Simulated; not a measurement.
# Si4Nd2, PBE: a self-consistent calculation at fixed positions

Program: an electronic-structure code (development build), plane waves with its own PAW datasets. The cell is a known structure type with other elements put in, at an estimated volume. It was generated, and needn't be a real material.

## Input

Lengths are in Å, energies in eV and positions fractional. Keys for the starting density, mixing and convergence are left out.

```yaml
crystal:
  lattice:
    - [0.0, 4.047488, 0.0]
    - [4.047488, 0.0, 0.0]
    - [2.023744, 2.023744, -6.677505]
  atoms:
    - { symbol: Si, position: [0.4167, 0.4167, 0.1666] }
    - { symbol: Si, position: [0.1667, 0.6667, 0.6666] }
    - { symbol: Si, position: [0.3333, 0.8333, 0.3334] }
    - { symbol: Si, position: [0.5833, 0.5833, 0.8334] }
    - { symbol: Nd, position: [0.0, 0.0, 0.0] }
    - { symbol: Nd, position: [0.75, 0.25, 0.5] }
kpoints:
  mp_grid: { grid: [5, 5, 3], shift: [0.5, 0.5, 0.0] }
magnetization:
  spin_polarized: false
scf:
  occupations: { method: gaussian, width: 0.0577 }
  lower_state_search: "off"
hamiltonian:
  pseudopotentials: { kind: paw }
  xc: pbe
basis:
  ecutwfc: 420
```

## Result

- Free energy: -17205.7349 eV per cell, -2867.6225 eV per atom (its zero depends on the PAW datasets)
- Energy extrapolated to zero smearing: -17205.7061 eV per cell
- Valence electrons: 44
- k-points at the start of the run: 24
- Spin: not polarised

Electrons near each atom are the smooth valence density's integral over a sphere (radii in Å: Si 1.40, Nd 1.40). The spheres may overlap, only waves up to 11 Å⁻¹ are summed, and the values aren't ionic charges.

| Atom | Electrons |
|---|---|
| Si 1 | 3.81 |
| Si 2 | 3.81 |
| Si 3 | 3.81 |
| Si 4 | 3.81 |
| Nd 5 | 11.67 |
| Nd 6 | 11.67 |

Long-wave Fourier components of the smooth valence density, as its integral over the cell times exp(-iG·r), in electrons:

| h k l | d, Å | Re | Im |
|---|---|---|---|
| 0 1 0 | 3.873 | 5.34 | -5.34 |
| 0 1 1 | 3.873 | 5.34 | 5.34 |
| 1 0 0 | 3.873 | 5.34 | 5.34 |
| 1 0 1 | 3.873 | 5.34 | -5.34 |
| 0 0 2 | 3.339 | 12.0 | 0.00 |
| 0 1 2 | 2.995 | 6.45 | -6.45 |
| 0 1 -1 | 2.995 | 6.45 | 6.45 |
| 1 0 2 | 2.995 | 6.45 | 6.45 |
| 1 0 -1 | 2.995 | 6.45 | -6.45 |
| 1 1 0 | 2.631 | 12.1 | 0.00 |
| 1 1 2 | 2.631 | 12.1 | 0.00 |
| 1 -1 1 | 2.631 | 12.1 | 0.00 |
| 1 -1 -1 | 2.631 | 12.1 | 0.00 |
| 0 1 3 | 2.229 | 4.40 | 4.40 |

This state isn't known to be the ground state.
